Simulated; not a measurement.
# Pd4Mg3Pb2, a composed functional: a self-consistent calculation at fixed positions

Program: an electronic-structure code (development build), plane waves with its own PAW datasets. The cell is a crystal's, with a point defect. It was generated, and needn't be a real material.

## Input

Lengths are in Å, energies in eV and positions fractional. Keys for the starting density, mixing and convergence are left out.

```yaml
crystal:
  lattice:
    - [4.899511, 0.021006, 0.017663]
    - [-2.431564, 4.244691, 0.015143]
    - [0.035157, 0.055102, 9.793001]
  atoms:
    - { symbol: Pd, position: [0.313299, 0.668609, 0.576038] }
    - { symbol: Pd, position: [0.65861, 0.354521, 0.072157] }
    - { symbol: Pd, position: [0.346962, 0.678491, 0.925801] }
    - { symbol: Pd, position: [0.679533, 0.32761, 0.421244] }
    - { symbol: Mg, position: [0.995339, 0.010586, 0.243551] }
    - { symbol: Mg, position: [0.997459, 0.000896, 0.736114] }
    - { symbol: Pb, position: [0.353987, 0.667257, 0.252778] }
    - { symbol: Pb, position: [0.661502, 0.33044, 0.737881] }
    - { symbol: Mg, position: [0.846316, 0.98884, 0.024266] }
kpoints:
  mp_grid: { grid: [3, 3, 1], shift: [0, 0, 0] }
magnetization:
  spin_polarized: false
scf:
  occupations: { method: gaussian, width: 0.0152 }
hamiltonian:
  pseudopotentials: { kind: paw }
  xc:
    exchange: hjs_pbesol
    correlation: pbesol
    exx: { coeff: 0.161, omega: 0.267 }
basis:
  ecutwfc: 420
```

## Result

The hybrid ran on the mesh above. Its free energy and density were then corrected to a 4×4×2 mesh, by adding the change that a PBEsol run showed between the two meshes.

- Free energy: -56985.2532 eV per cell, -6331.6948 eV per atom (its zero depends on the PAW datasets)
- Valence electrons: 130
- k-points at the start of the run: 5
- Spin: not polarised

Electrons near each atom are the smooth valence density's integral over a sphere (radii in Å: Pd 1.40, Mg 1.40, Pb 1.40). The spheres may overlap, only waves up to 11 Å⁻¹ are summed, and the values aren't ionic charges.

| Atom | Electrons |
|---|---|
| Pd 1 | 17.02 |
| Pd 2 | 17.15 |
| Pd 3 | 17.13 |
| Pd 4 | 17.00 |
| Mg 5 | 8.99 |
| Mg 6 | 8.85 |
| Pb 7 | 12.04 |
| Pb 8 | 12.01 |
| Mg 9 | 9.33 |

Long-wave Fourier components of the smooth valence density, as its integral over the cell times exp(-iG·r), in electrons:

| h k l | d, Å | Re | Im |
|---|---|---|---|
| 0 0 1 | 9.792 | 8.17 | -1.57 |
| 0 0 2 | 4.896 | 5.65 | -5.43 |
| 1 0 0 | 4.262 | -18.5 | 7.66 |
| 0 1 0 | 4.255 | -14.4 | 1.33 |
| 1 -1 0 | 4.230 | -16.9 | 6.57 |
| 1 0 1 | 3.925 | 8.35 | 6.72 |
| 0 1 1 | 3.918 | 0.74 | 2.25 |
| 1 0 -1 | 3.891 | -7.11 | 6.48 |
| 0 1 -1 | 3.886 | 12.4 | 2.47 |
| 1 -1 1 | 3.884 | 6.39 | 3.04 |
| 1 -1 -1 | 3.883 | 12.6 | 8.35 |
| 0 0 3 | 3.264 | 11.8 | -2.86 |
| 1 0 2 | 3.233 | -14.6 | 1.33 |
| 0 1 2 | 3.230 | -13.9 | -0.03 |

This state isn't known to be the ground state.
